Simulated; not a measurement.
# GaCe, LDA: a self-consistent calculation at fixed positions

Program: an electronic-structure code (development build), plane waves with its own PAW datasets. The cell is a known structure type with other elements put in, at an estimated volume. It was generated, and needn't be a real material.

## Input

Lengths are in Å, energies in eV and positions fractional. Keys for the starting density, mixing and convergence are left out.

```yaml
crystal:
  lattice:
    - [3.80344701, 0.0, 0.0]
    - [0.0, 3.80344701, 0.0]
    - [0.0, 0.0, 3.80344701]
  atoms:
    - { symbol: Ga, position: [0.5, 0.5, 0.5] }
    - { symbol: Ce, position: [0.0, 0.0, 0.0], spin: 1, spin_axis: [1.0, 0.0, 0.0] }
kpoints:
  mp_grid: { grid: [5, 5, 5], shift: [0.0, 0.0, 0.0] }
magnetization:
  noncollinear: true
  spin_orbit: false
  spin_spiral: { q: [0.0, 0.0, 0.0] }
scf:
  occupations: { method: fermi_dirac }
hamiltonian:
  pseudopotentials: { kind: paw }
  xc: lda
basis:
  ecutwfc: 420
```

## Result

- Free energy: -10105.1159 eV per cell, -5052.5579 eV per atom (its zero depends on the PAW datasets)
- Energy extrapolated to zero smearing: -10105.0016 eV per cell
- Valence electrons: 25
- k-points at the start of the run: 10
- Spin: spinor wavefunctions

Electrons near each atom are the smooth valence density's integral over a sphere (radii in Å: Ga 1.40, Ce 1.40). The spheres may overlap, only waves up to 11 Å⁻¹ are summed, and the values aren't ionic charges. The spin moments are the program's own, under a smooth weight round each atom that overlaps its neighbours', so an atom can show some of a neighbour's spin and they needn't add up to the total. Each is in the spiral's frame at its atom.

| Atom | Electrons | Spin moment (x, y, z), μB |
|---|---|---|
| Ga 1 | 11.90 | 0.00, 0.00, 0.00 |
| Ce 2 | 9.32 | 0.70, 0.01, 0.00 |

Long-wave Fourier components of the smooth valence density, as the integral over the cell of the density times exp(-iG·r), in electrons:

| h k l | d, Å | Re | Im |
|---|---|---|---|
| 0 0 1 | 3.803 | -3.88 | 0.00 |
| 0 1 0 | 3.803 | -3.88 | 0.00 |
| 1 0 0 | 3.803 | -3.88 | 0.00 |
| 0 1 1 | 2.689 | 12.2 | 0.00 |
| 0 1 -1 | 2.689 | 12.2 | 0.00 |
| 1 0 1 | 2.689 | 12.2 | 0.00 |
| 1 0 -1 | 2.689 | 12.2 | 0.00 |
| 1 1 0 | 2.689 | 12.2 | 0.00 |
| 1 -1 0 | 2.689 | 12.2 | 0.00 |
| 1 1 1 | 2.196 | -5.07 | 0.00 |
| 1 1 -1 | 2.196 | -5.07 | 0.00 |
| 1 -1 1 | 2.196 | -5.07 | 0.00 |
| 1 -1 -1 | 2.196 | -5.07 | 0.00 |
| 0 0 2 | 1.902 | 7.91 | 0.00 |

This state isn't known to be the ground state. An open f shell has many self-consistent states, and a run often ends in a higher one.
